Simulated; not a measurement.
# Rh3B2Pr, a composed functional: a self-consistent calculation at fixed positions

Program: an electronic-structure code (development build), plane waves with its own PAW datasets. The cell is a crystal's, with a point defect. It was generated, and needn't be a real material.

## Input

Lengths are in Å, energies in eV and positions fractional. Keys for the starting density, mixing and convergence are left out.

```yaml
crystal:
  lattice:
    - [2.713638, 4.699094, -0.000328]
    - [-2.716241, 4.700597, -0.000403]
    - [4.3e-05, -0.00024, 3.082406]
  atoms:
    - { symbol: Rh, position: [0.4781, 0.50828, 0.518513] }
    - { symbol: Rh, position: [0.501288, 0.99326, 0.50529] }
    - { symbol: B, position: [0.995689, 0.499175, 0.501412] }
    - { symbol: Pr, position: [0.989469, 0.023668, 0.985772] }
    - { symbol: B, position: [0.318677, 0.348663, 0.986022] }
    - { symbol: Rh, position: [0.653698, 0.67133, 0.005364] }
kpoints:
  mp_grid: { grid: [4, 4, 6], shift: [0.0, 0.0, 0.5] }
magnetization:
  spin_polarized: false
scf:
  occupations: { method: fermi_dirac }
  lower_state_search: "off"
hamiltonian:
  pseudopotentials: { kind: paw }
  xc:
    exchange: { pbe: { weight: 1.0, kappa: 0.601, mu: 0.133 } }
    correlation: pbe
basis:
  ecutwfc: 420
```

## Result

- Free energy: -26146.5295 eV per cell, -4357.7549 eV per atom (its zero depends on the PAW datasets)
- Energy extrapolated to zero smearing: -26146.3245 eV per cell
- Valence electrons: 70
- k-points at the start of the run: 48
- Spin: not polarised

Electrons near each atom are the smooth valence density's integral over a sphere (radii in Å: Rh 1.40, B 1.15, Pr 1.40). The spheres may overlap, only waves up to 11 Å⁻¹ are summed, and the values aren't ionic charges.

| Atom | Electrons |
|---|---|
| Rh 1 | 17.11 |
| Rh 2 | 17.15 |
| B 3 | 2.59 |
| Pr 4 | 10.58 |
| B 5 | 2.85 |
| Rh 6 | 17.74 |

Long-wave Fourier components of the smooth valence density, as the integral over the cell of the density times exp(-iG·r), in electrons:

| h k l | d, Å | Re | Im |
|---|---|---|---|
| 0 1 0 | 4.703 | -1.15 | 10.4 |
| 1 0 0 | 4.701 | -25.4 | 8.33 |
| 1 1 0 | 4.700 | -0.66 | -10.6 |
| 0 0 1 | 3.082 | -5.04 | 1.94 |
| 1 -1 0 | 2.715 | 14.1 | 4.57 |
| 1 2 0 | 2.715 | -3.03 | -2.04 |
| 2 1 0 | 2.713 | 14.6 | -0.72 |
| 0 1 -1 | 2.578 | -0.18 | 6.13 |
| 0 1 1 | 2.578 | 0.50 | 5.52 |
| 1 0 -1 | 2.578 | 15.5 | 9.01 |
| 1 1 -1 | 2.578 | 1.03 | -9.41 |
| 1 0 1 | 2.578 | 16.4 | 7.30 |
| 1 1 1 | 2.577 | 0.21 | -6.93 |
| 0 2 0 | 2.351 | 15.9 | -7.46 |

This state isn't known to be the ground state. Spin polarisation was switched off, and a magnetic state may lie much lower.
